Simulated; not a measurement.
# OBeK3, r2SCAN: a self-consistent calculation at fixed positions

Program: an electronic-structure code (development build), plane waves with its own PAW datasets. The cell is a known structure type with other elements put in, at an estimated volume. It was generated, and needn't be a real material.

## Input

Lengths are in Å, energies in eV and positions fractional. Keys for the starting density, mixing and convergence are left out.

```yaml
crystal:
  lattice:
    - [4.921833, 0.0, 0.0]
    - [0.0, 4.921833, 0.0]
    - [0.0, 0.0, 4.921833]
  atoms:
    - { symbol: O, position: [0.0, 0.0, 0.0] }
    - { symbol: Be, position: [0.5, 0.5, 0.5] }
    - { symbol: K, position: [0.5, 0.0, 0.0] }
    - { symbol: K, position: [0.0, 0.5, 0.0] }
    - { symbol: K, position: [0.0, 0.0, 0.5] }
kpoints:
  mp_grid: { grid: [4, 4, 4], shift: [0.0, 0.0, 0.0] }
magnetization:
  spin_polarized: false
scf:
  occupations: { method: fermi_dirac }
  lower_state_search: "off"
hamiltonian:
  pseudopotentials: { kind: paw }
  xc: r2scan
basis:
  ecutwfc: 500
```

## Result

- Free energy: -5286.8742 eV per cell, -1057.3748 eV per atom (its zero depends on the PAW datasets)
- Energy extrapolated to zero smearing: -5286.8237 eV per cell
- Valence electrons: 35
- k-points at the start of the run: 10
- Spin: not polarised

Electrons near each atom are the smooth valence density's integral over a sphere (radii in Å: O 0.95, Be 1.31, K 1.40). The spheres may overlap, only waves up to 11 Å⁻¹ are summed, and the values aren't ionic charges.

| Atom | Electrons |
|---|---|
| O 1 | 5.66 |
| Be 2 | 1.24 |
| K 3 | 7.97 |
| K 4 | 7.97 |
| K 5 | 7.97 |

Long-wave Fourier components of the smooth valence density, as its integral over the cell times exp(-iG·r), in electrons:

| h k l | d, Å | Re | Im |
|---|---|---|---|
| 0 0 1 | 4.922 | 11.6 | 0.00 |
| 0 1 0 | 4.922 | 11.6 | 0.00 |
| 1 0 0 | 4.922 | 11.6 | 0.00 |
| 0 1 1 | 3.480 | 0.16 | 0.00 |
| 0 1 -1 | 3.480 | 0.16 | 0.00 |
| 1 0 1 | 3.480 | 0.16 | 0.00 |
| 1 0 -1 | 3.480 | 0.16 | 0.00 |
| 1 1 0 | 3.480 | 0.16 | 0.00 |
| 1 -1 0 | 3.480 | 0.16 | 0.00 |
| 1 1 1 | 2.842 | -10.3 | 0.00 |
| 1 1 -1 | 2.842 | -10.3 | 0.00 |
| 1 -1 1 | 2.842 | -10.3 | 0.00 |
| 1 -1 -1 | 2.842 | -10.3 | 0.00 |
| 0 0 2 | 2.461 | 16.4 | 0.00 |

This state isn't known to be the ground state.
